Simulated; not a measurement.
# Ca3S3, PBE: a self-consistent calculation at fixed positions

Program: an electronic-structure code (development build), plane waves with its own PAW datasets. The cell is a slab in vacuum. It was generated, and needn't be a real material.

## Input

Lengths are in Å, energies in eV and positions fractional. Keys for the starting density, mixing and convergence are left out.

```yaml
crystal:
  lattice:
    - [5.548705, 0.0, 0.0]
    - [0.02132, -3.94454, 0.0]
    - [0.0, 0.0, 13.475313]
  atoms:
    - { symbol: Ca, position: [0.238852, 0.72278, 0.073181] }
    - { symbol: Ca, position: [0.757066, 0.241081, 0.210319] }
    - { symbol: Ca, position: [0.24344, 0.770205, 0.365128] }
    - { symbol: S, position: [0.749558, 0.755237, 0.069348] }
    - { symbol: S, position: [0.246108, 0.239589, 0.218719] }
    - { symbol: S, position: [0.739951, 0.747617, 0.362591] }
kpoints:
  mp_grid: { grid: [3, 5, 1], shift: [0.5, 0.0, 0.0] }
magnetization:
  spin_polarized: false
scf:
  occupations: { method: fermi_dirac }
  lower_state_search: "off"
hamiltonian:
  pseudopotentials: { kind: paw }
  xc: pbe
basis:
  ecutwfc: 420
```

## Result

- Free energy: -8166.8927 eV per cell, -1361.1488 eV per atom (its zero depends on the PAW datasets)
- Energy extrapolated to zero smearing: -8166.8925 eV per cell
- Valence electrons: 48
- k-points at the start of the run: 8
- Spin: not polarised

Electrons near each atom are the smooth valence density's integral over a sphere (radii in Å: Ca 1.40, S 1.32). The spheres may overlap, only waves up to 11 Å⁻¹ are summed, and the values aren't ionic charges.

| Atom | Electrons |
|---|---|
| Ca 1 | 8.44 |
| Ca 2 | 8.55 |
| Ca 3 | 8.43 |
| S 4 | 5.35 |
| S 5 | 5.44 |
| S 6 | 5.31 |

Long-wave Fourier components of the smooth valence density, as its integral over the cell times exp(-iG·r), in electrons:

| h k l | d, Å | Re | Im |
|---|---|---|---|
| 0 0 1 | 13.475 | 7.24 | -33.4 |
| 0 0 2 | 6.738 | -5.83 | -3.29 |
| 1 0 0 | 5.549 | 1.03 | -2.25 |
| 1 0 1 | 5.131 | -0.06 | -0.28 |
| 1 0 -1 | 5.131 | 1.22 | 1.12 |
| 0 0 3 | 4.492 | 4.86 | -8.80 |
| 1 0 2 | 4.283 | 2.01 | -3.91 |
| 1 0 -2 | 4.283 | -2.19 | -2.77 |
| 0 1 0 | 3.945 | 0.42 | 10.6 |
| 0 1 1 | 3.786 | 0.94 | -0.64 |
| 0 1 -1 | 3.786 | -3.49 | 0.85 |
| 1 0 3 | 3.491 | -6.57 | -5.19 |
| 1 0 -3 | 3.491 | 6.31 | -4.82 |
| 0 1 2 | 3.404 | -7.37 | 14.3 |

This state isn't known to be the ground state.
